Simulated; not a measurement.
# YCo2, a composed functional: a self-consistent calculation at fixed positions

Program: an electronic-structure code (development build), plane waves with its own PAW datasets. The cell is a known structure type with other elements put in, then strained and with its atoms displaced. It was generated, and needn't be a real material.

## Input

Lengths are in Å, energies in eV and positions fractional. Keys for the starting density, mixing and convergence are left out.

```yaml
crystal:
  lattice:
    - [0.010631, 3.937858, 0.001158]
    - [3.936154, 0.010631, -0.005951]
    - [1.980625, 1.972837, -4.773286]
  atoms:
    - { symbol: "Y", position: [0.103932, 0.064646, 0.960791] }
    - { symbol: Co, position: [0.793737, 0.188652, 0.526863] }
    - { symbol: Co, position: [0.177422, 0.694484, 0.516443] }
kpoints:
  mp_grid: { grid: [3, 3, 2], shift: [0, 0, 0] }
magnetization:
  spin_polarized: false
scf:
  occupations: { method: fermi_dirac }
hamiltonian:
  pseudopotentials: { kind: paw }
  xc:
    exchange: pbe
    correlation: pbe
    exx: { coeff: 0.172, omega: 0.112 }
basis:
  ecutwfc: 420
```

## Result

The hybrid ran on the mesh above. Its free energy and density were then corrected to a 5×5×4 mesh, by adding the change that a PBE run showed between the two meshes.

- Free energy: -14095.8164 eV per cell, -4698.6055 eV per atom (its zero depends on the PAW datasets)
- Valence electrons: 45
- k-points at the start of the run: 10
- Spin: not polarised

Electrons near each atom are the smooth valence density's integral over a sphere (radii in Å: Y 1.40, Co 1.39). The spheres may overlap, only waves up to 11 Å⁻¹ are summed, and the values aren't ionic charges.

| Atom | Electrons |
|---|---|
| Y 1 | 8.73 |
| Co 2 | 16.37 |
| Co 3 | 16.37 |

Long-wave Fourier components of the smooth valence density, as its integral over the cell times exp(-iG·r), in electrons:

| h k l | d, Å | Re | Im |
|---|---|---|---|
| 0 0 1 | 4.771 | -22.2 | 6.05 |
| 0 1 1 | 3.643 | 6.61 | -0.88 |
| 1 0 0 | 3.641 | 14.8 | -2.91 |
| 1 0 1 | 3.639 | -4.97 | -1.96 |
| 0 1 0 | 3.635 | 6.21 | -2.31 |
| 1 1 1 | 2.791 | -18.0 | -10.7 |
| 1 -1 0 | 2.776 | -16.9 | 4.95 |
| 0 1 2 | 2.478 | 2.98 | 0.30 |
| 1 0 -1 | 2.475 | -4.68 | -4.80 |
| 1 0 2 | 2.474 | 13.3 | -2.32 |
| 0 1 -1 | 2.470 | 2.20 | -2.97 |
| 1 1 2 | 2.411 | 23.3 | 1.49 |
| 1 1 0 | 2.408 | 20.6 | 5.76 |
| 1 -1 -1 | 2.402 | 24.0 | -4.68 |

This state isn't known to be the ground state.
